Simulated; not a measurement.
# Ir4Y4, PBE: a self-consistent calculation at fixed positions

Program: an electronic-structure code (development build), plane waves with its own PAW datasets. The cell is strained, with displaced atoms. It was generated, and needn't be a real material.

## Input

Lengths are in Å, energies in eV and positions fractional. Keys for the starting density, mixing and convergence are left out.

```yaml
crystal:
  lattice:
    - [3.437186, 0.024603, -3.435721]
    - [0.003979, 6.873461, -0.045227]
    - [3.452782, -0.020624, 3.451317]
  atoms:
    - { symbol: Ir, position: [0.974418, 0.985126, 0.945059] }
    - { symbol: Ir, position: [0.991609, 0.524984, 0.981597] }
    - { symbol: Ir, position: [0.520604, 0.981439, 0.536732] }
    - { symbol: Ir, position: [0.497876, 0.488725, 0.517707] }
    - { symbol: "Y", position: [0.979676, 0.254925, 0.492785] }
    - { symbol: "Y", position: [0.927153, 0.742969, 0.475709] }
    - { symbol: "Y", position: [0.450915, 0.246866, 0.076991] }
    - { symbol: "Y", position: [0.484398, 0.712709, 0.983629] }
kpoints:
  mp_grid: { grid: [4, 3, 4], shift: [0.0, 0.0, 0.5] }
magnetization:
  spin_polarized: false
scf:
  occupations: { method: fermi_dirac }
  lower_state_search: "off"
hamiltonian:
  pseudopotentials: { kind: paw }
  xc: pbe
basis:
  ecutwfc: 420
```

## Result

- Free energy: -63140.3090 eV per cell, -7892.5386 eV per atom (its zero depends on the PAW datasets)
- Energy extrapolated to zero smearing: -63140.2311 eV per cell
- Valence electrons: 112
- k-points at the start of the run: 24
- Spin: not polarised

Electrons near each atom are the smooth valence density's integral over a sphere (radii in Å: Ir 1.40, Y 1.40). The spheres may overlap, only waves up to 11 Å⁻¹ are summed, and the values aren't ionic charges.

| Atom | Electrons |
|---|---|
| Ir 1 | 15.85 |
| Ir 2 | 15.99 |
| Ir 3 | 15.94 |
| Ir 4 | 16.04 |
| Y 5 | 9.03 |
| Y 6 | 9.23 |
| Y 7 | 9.02 |
| Y 8 | 9.16 |

Long-wave Fourier components of the smooth valence density, as its integral over the cell times exp(-iG·r), in electrons:

| h k l | d, Å | Re | Im |
|---|---|---|---|
| 0 1 0 | 6.873 | -2.59 | 4.31 |
| 0 0 1 | 4.882 | -1.35 | 6.49 |
| 1 0 0 | 4.860 | -0.54 | 5.92 |
| 0 1 -1 | 3.996 | 2.80 | -0.93 |
| 1 1 0 | 3.987 | -3.01 | 4.85 |
| 0 1 1 | 3.964 | -5.21 | 7.20 |
| 1 -1 0 | 3.949 | 5.17 | 1.28 |
| 1 0 1 | 3.445 | 19.8 | -2.50 |
| 1 0 -1 | 3.443 | 22.5 | -7.02 |
| 0 2 0 | 3.437 | 20.3 | -0.34 |
| 1 1 -1 | 3.095 | -1.02 | 0.20 |
| 1 1 1 | 3.081 | 3.56 | 4.90 |
| 1 -1 1 | 3.078 | -4.08 | -2.71 |
| 1 -1 -1 | 3.062 | 3.86 | -3.18 |

This state isn't known to be the ground state.
